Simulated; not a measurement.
# H6Cs2Be2, a composed functional: a self-consistent calculation at fixed positions

Program: an electronic-structure code (development build), plane waves with its own PAW datasets. The cell is strained, with displaced atoms. It was generated, and needn't be a real material.

## Input

Lengths are in Å, energies in eV and positions fractional. Keys for the starting density, mixing and convergence are left out.

```yaml
crystal:
  lattice:
    - [4.999005, -0.016488, -0.024964]
    - [-0.019202, 5.854884, -0.013178]
    - [-2.410423, -0.008737, 7.329116]
  atoms:
    - { symbol: H, position: [0.915723, 0.247461, 0.647968] }
    - { symbol: H, position: [0.107914, 0.736461, 0.354566] }
    - { symbol: Cs, position: [0.178575, 0.751171, 0.769775] }
    - { symbol: Cs, position: [0.832207, 0.254606, 0.240112] }
    - { symbol: H, position: [0.701579, 0.446338, 0.826717] }
    - { symbol: H, position: [0.319268, 0.954133, 0.17697] }
    - { symbol: H, position: [0.296165, 0.553606, 0.167325] }
    - { symbol: H, position: [0.701631, 0.062965, 0.830403] }
    - { symbol: Be, position: [0.760163, 0.238829, 0.761376] }
    - { symbol: Be, position: [0.243614, 0.748479, 0.245515] }
kpoints:
  mp_grid: { grid: [2, 2, 2], shift: [0, 0, 0] }
magnetization:
  spin_polarized: false
scf:
  occupations: { method: cold, width: 0.1926 }
hamiltonian:
  pseudopotentials: { kind: paw }
  xc:
    exchange: pbe
    correlation: pbe
    exx: [{ coeff: 0.21, omega: 0.997 }, { coeff: 0.119 }]
basis:
  ecutwfc: 420
```

## Result

The hybrid ran on the mesh above. Its free energy and density were then corrected to a 4×3×3 mesh, by adding the change that a PBE run showed between the two meshes.

- Free energy: -11630.2168 eV per cell, -1163.0217 eV per atom (its zero depends on the PAW datasets)
- Valence electrons: 28
- k-points at the start of the run: 8
- Spin: not polarised

Electrons near each atom are the smooth valence density's integral over a sphere (radii in Å: H 0.66, Cs 1.40, Be 1.31). The spheres may overlap, only waves up to 11 Å⁻¹ are summed, and the values aren't ionic charges.

| Atom | Electrons |
|---|---|
| H 1 | 0.72 |
| H 2 | 0.77 |
| Cs 3 | 6.69 |
| Cs 4 | 6.69 |
| H 5 | 0.71 |
| H 6 | 0.70 |
| H 7 | 0.72 |
| H 8 | 0.77 |
| Be 9 | 2.55 |
| Be 10 | 2.50 |

Long-wave Fourier components of the smooth valence density, as its integral over the cell times exp(-iG·r), in electrons:

| h k l | d, Å | Re | Im |
|---|---|---|---|
| 0 0 1 | 7.317 | 2.26 | -0.03 |
| 0 1 0 | 5.855 | -0.14 | -0.11 |
| 1 0 0 | 4.741 | 5.67 | -0.26 |
| 1 0 -1 | 4.720 | -4.38 | -0.02 |
| 0 1 -1 | 4.582 | 5.76 | -0.07 |
| 0 1 1 | 4.561 | -5.75 | 0.51 |
| 1 -1 0 | 3.698 | -11.7 | 0.37 |
| 1 -1 -1 | 3.683 | -3.60 | -0.26 |
| 1 1 0 | 3.671 | 11.2 | -0.34 |
| 1 1 -1 | 3.666 | 3.66 | -0.22 |
| 0 0 2 | 3.659 | -12.6 | 0.63 |
| 1 0 1 | 3.504 | 0.19 | -0.16 |
| 1 0 -2 | 3.479 | -2.67 | -0.14 |
| 0 1 -2 | 3.109 | 1.68 | 0.12 |

This state isn't known to be the ground state.
